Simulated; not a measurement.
# GeCs2F6, a composed functional: a self-consistent calculation at fixed positions

Program: an electronic-structure code (development build), plane waves with its own PAW datasets. The cell is strained, with displaced atoms. It was generated, and needn't be a real material.

## Input

Lengths are in Å, energies in eV and positions fractional. Keys for the starting density, mixing and convergence are left out.

```yaml
crystal:
  lattice:
    - [0.004771, 4.506202, 4.498635]
    - [4.506015, -0.003413, 4.506819]
    - [4.498892, 4.507264, 0.003709]
  atoms:
    - { symbol: Ge, position: [0.001778, 0.0008, 0.002199] }
    - { symbol: Cs, position: [0.262651, 0.247185, 0.229669] }
    - { symbol: Cs, position: [0.755448, 0.748111, 0.750416] }
    - { symbol: F, position: [0.786947, 0.214133, 0.205271] }
    - { symbol: F, position: [0.206673, 0.782849, 0.199444] }
    - { symbol: F, position: [0.211038, 0.809204, 0.807244] }
    - { symbol: F, position: [0.803669, 0.196589, 0.789015] }
    - { symbol: F, position: [0.199887, 0.200748, 0.799218] }
    - { symbol: F, position: [0.793514, 0.810157, 0.205683] }
kpoints:
  mp_grid: { grid: [4, 4, 4], shift: [0.5, 0.0, 0.5] }
magnetization:
  spin_polarized: false
scf:
  occupations: { method: fermi_dirac }
  lower_state_search: "off"
hamiltonian:
  pseudopotentials: { kind: paw }
  xc:
    exchange: { pbe: { weight: 1.0, kappa: 0.966, mu: 0.1357 } }
    correlation: pbesol
basis:
  ecutwfc: 420
```

## Result

- Free energy: -20280.2743 eV per cell, -2253.3638 eV per atom (its zero depends on the PAW datasets)
- Energy extrapolated to zero smearing: -20280.2743 eV per cell
- Valence electrons: 74
- k-points at the start of the run: 32
- Spin: not polarised

Electrons near each atom are the smooth valence density's integral over a sphere (radii in Å: Ge 1.40, Cs 1.40, F 0.96). The spheres may overlap, only waves up to 11 Å⁻¹ are summed, and the values aren't ionic charges.

| Atom | Electrons |
|---|---|
| Ge 1 | 15.26 |
| Cs 2 | 6.69 |
| Cs 3 | 6.69 |
| F 4 | 6.70 |
| F 5 | 6.73 |
| F 6 | 6.77 |
| F 7 | 6.71 |
| F 8 | 6.74 |
| F 9 | 6.73 |

Long-wave Fourier components of the smooth valence density, as its integral over the cell times exp(-iG·r), in electrons:

| h k l | d, Å | Re | Im |
|---|---|---|---|
| 0 1 0 | 5.207 | 23.5 | -0.29 |
| 1 1 1 | 5.202 | 24.4 | -0.73 |
| 0 0 1 | 5.196 | 24.0 | -0.21 |
| 1 0 0 | 5.194 | 22.2 | -0.12 |
| 1 0 1 | 4.508 | 15.4 | -0.73 |
| 1 1 0 | 4.501 | 15.8 | -0.04 |
| 0 1 1 | 4.500 | 15.7 | 0.79 |
| 0 1 -1 | 3.187 | 9.01 | -0.73 |
| 1 2 1 | 3.187 | 10.3 | 3.54 |
| 1 -1 0 | 3.186 | 8.55 | 0.22 |
| 1 1 2 | 3.184 | 9.78 | -0.09 |
| 2 1 1 | 3.184 | 9.27 | -2.02 |
| 1 0 -1 | 3.178 | 8.63 | -2.34 |
| 1 -1 1 | 2.720 | 7.00 | 0.52 |

This state isn't known to be the ground state.
